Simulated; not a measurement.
# Pd5Ce, r2SCAN: a self-consistent calculation at fixed positions

Program: an electronic-structure code (development build), plane waves with its own PAW datasets. The cell is a slab in vacuum. It was generated, and needn't be a real material.

## Input

Lengths are in Å, energies in eV and positions fractional. Keys for the starting density, mixing and convergence are left out.

```yaml
crystal:
  lattice:
    - [5.361064, 0.0, 0.0]
    - [-2.623371, -4.662067, 0.0]
    - [0.0, 0.0, 12.670238]
  atoms:
    - { symbol: Pd, position: [0.681856, 0.403687, 0.270409] }
    - { symbol: Pd, position: [0.369235, 0.671051, 0.248791] }
    - { symbol: Ce, position: [0.998406, 0.978742, 0.213814] }
    - { symbol: Pd, position: [0.451235, 0.434304, 0.077553] }
    - { symbol: Pd, position: [0.49438, 0.027257, 0.075856] }
    - { symbol: Pd, position: [0.015478, 0.471604, 0.094954] }
kpoints:
  mp_grid: { grid: [4, 4, 1], shift: [0.5, 0.0, 0.0] }
magnetization:
  spin_polarized: false
scf:
  occupations: { method: fermi_dirac }
  lower_state_search: standard
hamiltonian:
  pseudopotentials: { kind: paw }
  xc: r2scan
basis:
  ecutwfc: 500
```

## Result

- Free energy: -41516.0735 eV per cell, -6919.3456 eV per atom (its zero depends on the PAW datasets)
- Energy extrapolated to zero smearing: -41515.9226 eV per cell
- Valence electrons: 102
- k-points at the start of the run: 8
- Spin: not polarised

Electrons near each atom are the smooth valence density's integral over a sphere (radii in Å: Pd 1.40, Ce 1.40). The spheres may overlap, only waves up to 11 Å⁻¹ are summed, and the values aren't ionic charges.

| Atom | Electrons |
|---|---|
| Pd 1 | 17.22 |
| Pd 2 | 17.31 |
| Ce 3 | 9.25 |
| Pd 4 | 17.48 |
| Pd 5 | 17.38 |
| Pd 6 | 17.39 |

Long-wave Fourier components of the smooth valence density, as the integral over the cell of the density times exp(-iG·r), in electrons:

| h k l | d, Å | Re | Im |
|---|---|---|---|
| 0 0 1 | 12.670 | 46.0 | -71.9 |
| 0 0 2 | 6.335 | -15.9 | -42.0 |
| 1 0 0 | 4.672 | -23.1 | -3.74 |
| 0 1 0 | 4.662 | -25.6 | -5.46 |
| 1 -1 0 | 4.623 | -14.0 | -2.05 |
| 1 0 1 | 4.384 | -11.3 | 6.72 |
| 1 0 -1 | 4.384 | -10.3 | -21.2 |
| 0 1 1 | 4.375 | -7.48 | 11.5 |
| 0 1 -1 | 4.375 | -7.93 | -27.8 |
| 1 -1 1 | 4.343 | -10.7 | 8.86 |
| 1 -1 -1 | 4.343 | -8.34 | -6.89 |
| 0 0 3 | 4.223 | 0.68 | -9.14 |
| 1 0 2 | 3.760 | -9.21 | 0.03 |
| 1 0 -2 | 3.760 | 7.34 | -10.3 |

This state isn't known to be the ground state. Spin polarisation was switched off, and a magnetic state may lie much lower.
